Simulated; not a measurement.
# Tl4Zr2S6, r2SCAN: a self-consistent calculation at fixed positions

Program: an electronic-structure code (development build), plane waves with its own PAW datasets. The cell is strained, with displaced atoms. It was generated, and needn't be a real material.

## Input

Lengths are in Å, energies in eV and positions fractional. Keys for the starting density, mixing and convergence are left out.

```yaml
crystal:
  lattice:
    - [8.032313, 0.080058, -0.222659]
    - [0.038078, 3.758731, 0.012041]
    - [-1.643208, 0.019062, 10.306906]
  atoms:
    - { symbol: Tl, position: [0.077087, 0.231009, 0.665327] }
    - { symbol: Tl, position: [0.931385, 0.762828, 0.344457] }
    - { symbol: Tl, position: [0.743395, 0.23481, 0.997996] }
    - { symbol: Tl, position: [0.235916, 0.763735, 0.003944] }
    - { symbol: Zr, position: [0.418195, 0.26285, 0.320734] }
    - { symbol: Zr, position: [0.587691, 0.723813, 0.656425] }
    - { symbol: S, position: [0.151039, 0.287646, 0.204432] }
    - { symbol: S, position: [0.873703, 0.761513, 0.819128] }
    - { symbol: S, position: [0.456617, 0.243743, 0.784924] }
    - { symbol: S, position: [0.537761, 0.761822, 0.214124] }
    - { symbol: S, position: [0.694322, 0.25048, 0.521905] }
    - { symbol: S, position: [0.300284, 0.766741, 0.465671] }
kpoints:
  mp_grid: { grid: [3, 5, 2], shift: [0.5, 0.5, 0.5] }
magnetization:
  spin_polarized: false
scf:
  occupations: { method: gaussian, width: 0.1025 }
  lower_state_search: "off"
hamiltonian:
  pseudopotentials: { kind: paw }
  xc: r2scan
basis:
  ecutwfc: 500
```

## Result

- Free energy: -59672.7568 eV per cell, -4972.7297 eV per atom (its zero depends on the PAW datasets)
- Energy extrapolated to zero smearing: -59672.7568 eV per cell
- Valence electrons: 112
- k-points at the start of the run: 15
- Spin: not polarised

Electrons near each atom are the smooth valence density's integral over a sphere (radii in Å: Tl 1.40, Zr 1.40, S 1.32). The spheres may overlap, only waves up to 11 Å⁻¹ are summed, and the values aren't ionic charges.

| Atom | Electrons |
|---|---|
| Tl 1 | 11.15 |
| Tl 2 | 11.15 |
| Tl 3 | 11.19 |
| Tl 4 | 11.19 |
| Zr 5 | 10.13 |
| Zr 6 | 9.82 |
| S 7 | 5.46 |
| S 8 | 5.29 |
| S 9 | 5.34 |
| S 10 | 5.46 |
| S 11 | 5.43 |
| S 12 | 5.38 |

Long-wave Fourier components of the smooth valence density, as the integral over the cell of the density times exp(-iG·r), in electrons:

| h k l | d, Å | Re | Im |
|---|---|---|---|
| 0 0 1 | 10.257 | -4.17 | -1.24 |
| 1 0 0 | 7.896 | -3.76 | -1.00 |
| 1 0 -1 | 6.904 | 9.43 | -1.79 |
| 1 0 1 | 5.763 | -5.35 | 1.07 |
| 0 0 2 | 5.129 | -4.13 | 0.67 |
| 1 0 -2 | 4.718 | 2.86 | 0.54 |
| 1 0 2 | 3.978 | -0.42 | 4.72 |
| 2 0 0 | 3.948 | -0.20 | -2.74 |
| 2 0 -1 | 3.936 | -32.8 | -0.80 |
| 0 1 0 | 3.758 | 1.63 | -0.02 |
| 0 1 1 | 3.537 | 4.72 | -0.02 |
| 0 1 -1 | 3.521 | -2.49 | -1.26 |
| 2 0 1 | 3.475 | -5.68 | -0.29 |
| 2 0 -2 | 3.452 | -3.84 | -3.47 |

This state isn't known to be the ground state.
